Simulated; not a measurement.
# Th2TeN2, r2SCAN: a self-consistent calculation at fixed positions

Program: an electronic-structure code (development build), plane waves with its own PAW datasets. The cell is strained, with displaced atoms. It was generated, and needn't be a real material.

## Input

Lengths are in Å, energies in eV and positions fractional. Keys for the starting density, mixing and convergence are left out.

```yaml
crystal:
  lattice:
    - [0.001079, 4.116969, 0.001558]
    - [4.084354, 0.001079, 0.006306]
    - [2.032694, 2.056548, -6.480159]
  atoms:
    - { symbol: Th, position: [0.358149, 0.387065, 0.286948] }
    - { symbol: Th, position: [0.661786, 0.637399, 0.693406] }
    - { symbol: Te, position: [0.020368, 0.000581, 0.98396] }
    - { symbol: "N", position: [0.2304, 0.756243, 0.501858] }
    - { symbol: "N", position: [0.706139, 0.311583, 0.49668] }
kpoints:
  mp_grid: { grid: [5, 5, 3], shift: [0.0, 0.0, 0.5] }
magnetization:
  spin_polarized: false
scf:
  occupations: { method: fermi_dirac }
  lower_state_search: "off"
hamiltonian:
  pseudopotentials: { kind: paw }
  xc: r2scan
basis:
  ecutwfc: 500
```

## Result

- Free energy: -34262.6177 eV per cell, -6852.5235 eV per atom (its zero depends on the PAW datasets)
- Energy extrapolated to zero smearing: -34262.6176 eV per cell
- Valence electrons: 50
- k-points at the start of the run: 38
- Spin: not polarised

Electrons near each atom are the smooth valence density's integral over a sphere (radii in Å: Th 1.40, Te 1.40, N 1.02). The spheres may overlap, only waves up to 11 Å⁻¹ are summed, and the values aren't ionic charges.

| Atom | Electrons |
|---|---|
| Th 1 | 8.55 |
| Th 2 | 8.70 |
| Te 3 | 14.27 |
| N 4 | 4.91 |
| N 5 | 4.97 |

Long-wave Fourier components of the smooth valence density, as its integral over the cell times exp(-iG·r), in electrons:

| h k l | d, Å | Re | Im |
|---|---|---|---|
| 0 0 1 | 6.484 | -0.90 | 1.07 |
| 1 0 0 | 3.925 | 4.06 | -1.15 |
| 1 0 1 | 3.923 | 5.10 | -0.18 |
| 0 1 0 | 3.899 | 1.85 | 0.94 |
| 0 1 1 | 3.892 | 7.26 | 0.90 |
| 0 0 2 | 3.242 | 10.1 | 1.17 |
| 1 0 -1 | 2.982 | 16.7 | -2.94 |
| 1 0 2 | 2.980 | 15.7 | 0.93 |
| 0 1 -1 | 2.973 | 17.3 | -2.15 |
| 0 1 2 | 2.964 | 15.5 | 2.36 |
| 1 1 1 | 2.900 | 9.33 | -0.78 |
| 1 -1 0 | 2.899 | 9.99 | -3.76 |
| 1 1 0 | 2.650 | 13.6 | -1.06 |
| 1 -1 1 | 2.648 | 13.2 | 2.29 |

This state isn't known to be the ground state.
